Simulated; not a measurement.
# V2O8Mo, a composed functional +U: a self-consistent calculation at fixed positions

Program: an electronic-structure code (development build), plane waves with its own PAW datasets. The cell is a slab in vacuum. It was generated, and needn't be a real material.

## Input

Lengths are in Å, energies in eV and positions fractional. Keys for the starting density, mixing and convergence are left out.

```yaml
crystal:
  lattice:
    - [3.604893, 0.0, 0.0]
    - [1.817023, 9.601867, 0.0]
    - [0.0, 0.0, 19.66073886]
  atoms:
    - { symbol: V, position: [0.803355, 0.378905, 0.47026519], spin: 2.0 }
    - { symbol: V, position: [0.154863, 0.625385, 0.46547492], spin: -2.0 }
    - { symbol: O, position: [0.831595, 0.381775, 0.55611166] }
    - { symbol: O, position: [0.219152, 0.605889, 0.5676663] }
    - { symbol: O, position: [0.913345, 0.203329, 0.43612433] }
    - { symbol: O, position: [0.099497, 0.794107, 0.43883589] }
    - { symbol: Mo, position: [0.984445, 0.010838, 0.46238236], spin: 2.0 }
    - { symbol: O, position: [0.318168, 0.387643, 0.43633743] }
    - { symbol: O, position: [0.710891, 0.584783, 0.4323337] }
    - { symbol: O, position: [0.98598, 0.997185, 0.5474862] }
    - { symbol: O, position: [0.467198, 0.983801, 0.47945956] }
kpoints:
  mp_grid: { grid: [5, 2, 1], shift: [0.0, 0.0, 0.0] }
magnetization:
  spin_polarized: true
scf:
  occupations: { method: fermi_dirac, width: 0.015 }
hamiltonian:
  pseudopotentials: { kind: paw }
  xc: { exchange: rpw86, correlation: pbe }
  hubbard:
    projectors: atomic
    sites:
      - { species: Mo, l: d, u_eff: 2.65 }
      - { species: V, l: d, u_eff: 4.79 }
efield:
  axis: 3
  dipole_correction: true
  amplitude: 0.0
basis:
  ecutwfc: 420
```

## Result

- Free energy: -15435.3846 eV per cell, -1403.2168 eV per atom (its zero depends on the PAW datasets)
- Energy extrapolated to zero smearing: -15435.3846 eV per cell
- Valence electrons: 88
- k-points at the start of the run: 6
- Spin: collinear
- Total spin moment of the cell: about 0.0 μB

Electrons near each atom are the smooth valence density's integral over a sphere (radii in Å: V 1.40, O 0.95, Mo 1.40). The spheres may overlap, only waves up to 11 Å⁻¹ are summed, and the values aren't ionic charges. The spin moments are the program's own, from other spheres that don't overlap.

| Atom | Electrons | Spin moment, μB |
|---|---|---|
| V 1 | 13.60 | -0.04 |
| V 2 | 13.09 | -0.86 |
| O 3 | 5.51 | 0.03 |
| O 4 | 5.26 | 0.95 |
| O 5 | 5.72 | 0.01 |
| O 6 | 5.70 | 0.10 |
| Mo 7 | 14.08 | -0.01 |
| O 8 | 5.66 | 0.04 |
| O 9 | 5.69 | 0.09 |
| O 10 | 5.67 | 0.00 |
| O 11 | 5.85 | 0.01 |

Long-wave Fourier components of the smooth valence density, as its integral over the cell times exp(-iG·r), in electrons:

| h k l | d, Å | Re | Im |
|---|---|---|---|
| 0 0 1 | 19.661 | -83.0 | -12.1 |
| 0 0 2 | 9.830 | 68.9 | 22.3 |
| 0 1 0 | 9.602 | -8.15 | -1.08 |
| 0 1 1 | 8.628 | 6.82 | 1.80 |
| 0 1 -1 | 8.628 | 7.46 | 0.42 |
| 0 1 2 | 6.869 | -3.92 | -2.50 |
| 0 1 -2 | 6.869 | -4.88 | 0.12 |
| 0 0 3 | 6.554 | -48.8 | -29.2 |
| 0 1 3 | 5.413 | 0.27 | 3.08 |
| 0 1 -3 | 5.413 | 1.04 | -0.56 |
| 0 0 4 | 4.915 | 26.5 | 32.4 |
| 0 2 0 | 4.801 | 17.3 | 0.48 |
| 0 2 1 | 4.664 | -17.1 | 0.55 |
| 0 2 -1 | 4.664 | -16.6 | -2.01 |

This state isn't known to be the ground state.
